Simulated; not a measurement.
# N4In8C3, r2SCAN: a self-consistent calculation at fixed positions

Program: an electronic-structure code (development build), plane waves with its own PAW datasets. The cell is a known structure type with other elements put in, then strained and with its atoms displaced. It was generated, and needn't be a real material.

## Input

Lengths are in Å, energies in eV and positions fractional. Keys for the starting density, mixing and convergence are left out.

```yaml
crystal:
  lattice:
    - [3.662648, -0.056935, -0.01046]
    - [-1.880631, 3.220315, 0.112984]
    - [-0.026929, -1.416588, 20.82457]
  atoms:
    - { symbol: "N", position: [0.078353, 0.162525, 0.30405] }
    - { symbol: "N", position: [0.862707, 0.789331, 0.693893] }
    - { symbol: In, position: [0.138352, 0.30136, 0.446995] }
    - { symbol: In, position: [0.848318, 0.718065, 0.544849] }
    - { symbol: "N", position: [0.680843, 0.434161, 0.169254] }
    - { symbol: "N", position: [0.303807, 0.612996, 0.834175] }
    - { symbol: In, position: [0.710873, 0.494815, 0.324852] }
    - { symbol: In, position: [0.246467, 0.471581, 0.67077] }
    - { symbol: C, position: [0.765287, 0.629229, 0.44266] }
    - { symbol: C, position: [0.215808, 0.389113, 0.566516] }
    - { symbol: In, position: [0.68452, 0.373238, 0.057682] }
    - { symbol: In, position: [0.298375, 0.615585, 0.935547] }
    - { symbol: In, position: [0.083346, 0.150711, 0.187517] }
    - { symbol: In, position: [0.905538, 0.850894, 0.804454] }
    - { symbol: C, position: [0.873404, 0.95805, 0.008782] }
kpoints:
  mp_grid: { grid: [6, 6, 1], shift: [0.5, 0.5, 0.0] }
magnetization:
  spin_polarized: false
scf:
  occupations: { method: fermi_dirac }
  lower_state_search: "off"
hamiltonian:
  pseudopotentials: { kind: paw }
  xc: r2scan
basis:
  ecutwfc: 500
```

## Result

- Free energy: -47178.8220 eV per cell, -3145.2548 eV per atom (its zero depends on the PAW datasets)
- Energy extrapolated to zero smearing: -47178.7694 eV per cell
- Valence electrons: 136
- k-points at the start of the run: 18
- Spin: not polarised

Electrons near each atom are the smooth valence density's integral over a sphere (radii in Å: N 1.02, In 1.40, C 1.06). The spheres may overlap, only waves up to 11 Å⁻¹ are summed, and the values aren't ionic charges.

| Atom | Electrons |
|---|---|
| N 1 | 4.83 |
| N 2 | 4.84 |
| In 3 | 11.96 |
| In 4 | 11.99 |
| N 5 | 4.87 |
| N 6 | 4.87 |
| In 7 | 11.63 |
| In 8 | 11.76 |
| C 9 | 3.94 |
| C 10 | 3.84 |
| In 11 | 11.55 |
| In 12 | 11.47 |
| In 13 | 11.70 |
| In 14 | 11.62 |
| C 15 | 3.57 |

Long-wave Fourier components of the smooth valence density, as its integral over the cell times exp(-iG·r), in electrons:

| h k l | d, Å | Re | Im |
|---|---|---|---|
| 0 0 1 | 20.860 | -5.26 | -0.13 |
| 0 0 2 | 10.430 | 2.50 | -0.28 |
| 0 0 3 | 6.954 | -2.60 | -0.96 |
| 0 0 4 | 5.215 | 3.26 | 0.04 |
| 0 0 5 | 4.172 | 0.14 | -1.06 |
| 0 0 6 | 3.477 | 20.7 | 0.13 |
| 1 -1 0 | 3.219 | 31.6 | 3.21 |
| 0 1 0 | 3.191 | -26.6 | 0.39 |
| 1 -1 1 | 3.188 | -28.7 | -1.49 |
| 1 -1 -1 | 3.175 | 0.06 | 1.50 |
| 0 1 -1 | 3.170 | 33.8 | 0.75 |
| 0 1 1 | 3.138 | -21.6 | -0.01 |
| 1 0 0 | 3.134 | 21.2 | 3.18 |
| 1 0 -1 | 3.108 | -22.2 | -0.23 |

This state isn't known to be the ground state.
